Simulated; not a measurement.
# B2Ir3Er, PBE: a self-consistent calculation at fixed positions

Program: an electronic-structure code (development build), plane waves with its own PAW datasets. The cell is a known structure type with other elements put in, at an estimated volume. It was generated, and needn't be a real material.

## Input

Lengths are in Å, energies in eV and positions fractional. Keys for the starting density, mixing and convergence are left out.

```yaml
crystal:
  lattice:
    - [2.776995, 4.809895, 0.0]
    - [-2.776995, 4.809895, 0.0]
    - [0.0, 0.0, 3.065006]
  atoms:
    - { symbol: B, position: [0.3333, 0.3334, 0.0] }
    - { symbol: B, position: [0.6666, 0.6667, 0.0] }
    - { symbol: Ir, position: [0.5, 0.5, 0.5] }
    - { symbol: Ir, position: [0.5, 0.0, 0.5] }
    - { symbol: Ir, position: [0.0, 0.5, 0.5] }
    - { symbol: Er, position: [0.0, 0.0, 0.0] }
kpoints:
  mp_grid: { grid: [4, 4, 6], shift: [0.0, 0.0, 0.5] }
magnetization:
  spin_polarized: false
scf:
  occupations: { method: gaussian, width: 0.0287 }
  lower_state_search: "off"
hamiltonian:
  pseudopotentials: { kind: paw }
  xc: pbe
basis:
  ecutwfc: 420
```

## Result

- Free energy: -48207.1441 eV per cell, -8034.5240 eV per atom (its zero depends on the PAW datasets)
- Energy extrapolated to zero smearing: -48207.1339 eV per cell
- Valence electrons: 79
- k-points at the start of the run: 21
- Spin: not polarised

Electrons near each atom are the smooth valence density's integral over a sphere (radii in Å: B 1.15, Ir 1.40, Er 1.40). The spheres may overlap, only waves up to 11 Å⁻¹ are summed, and the values aren't ionic charges.

| Atom | Electrons |
|---|---|
| B 1 | 3.15 |
| B 2 | 3.15 |
| Ir 3 | 16.27 |
| Ir 4 | 16.27 |
| Ir 5 | 16.27 |
| Er 6 | 20.07 |

Long-wave Fourier components of the smooth valence density, as its integral over the cell times exp(-iG·r), in electrons:

| h k l | d, Å | Re | Im |
|---|---|---|---|
| 0 1 0 | 4.810 | 2.45 | 0.00 |
| 1 0 0 | 4.810 | 2.45 | 0.00 |
| 1 1 0 | 4.810 | 2.45 | 0.00 |
| 0 0 1 | 3.065 | -12.9 | 0.00 |
| 1 -1 0 | 2.777 | 6.79 | 0.00 |
| 1 2 0 | 2.777 | 6.79 | 0.00 |
| 2 1 0 | 2.777 | 6.79 | 0.00 |
| 0 1 1 | 2.585 | 20.5 | 0.00 |
| 0 1 -1 | 2.585 | 20.5 | 0.00 |
| 1 0 1 | 2.585 | 20.5 | 0.00 |
| 1 0 -1 | 2.585 | 20.5 | 0.00 |
| 1 1 1 | 2.585 | 20.5 | 0.00 |
| 1 1 -1 | 2.585 | 20.5 | 0.00 |
| 0 2 0 | 2.405 | 34.2 | 0.00 |

This state isn't known to be the ground state.
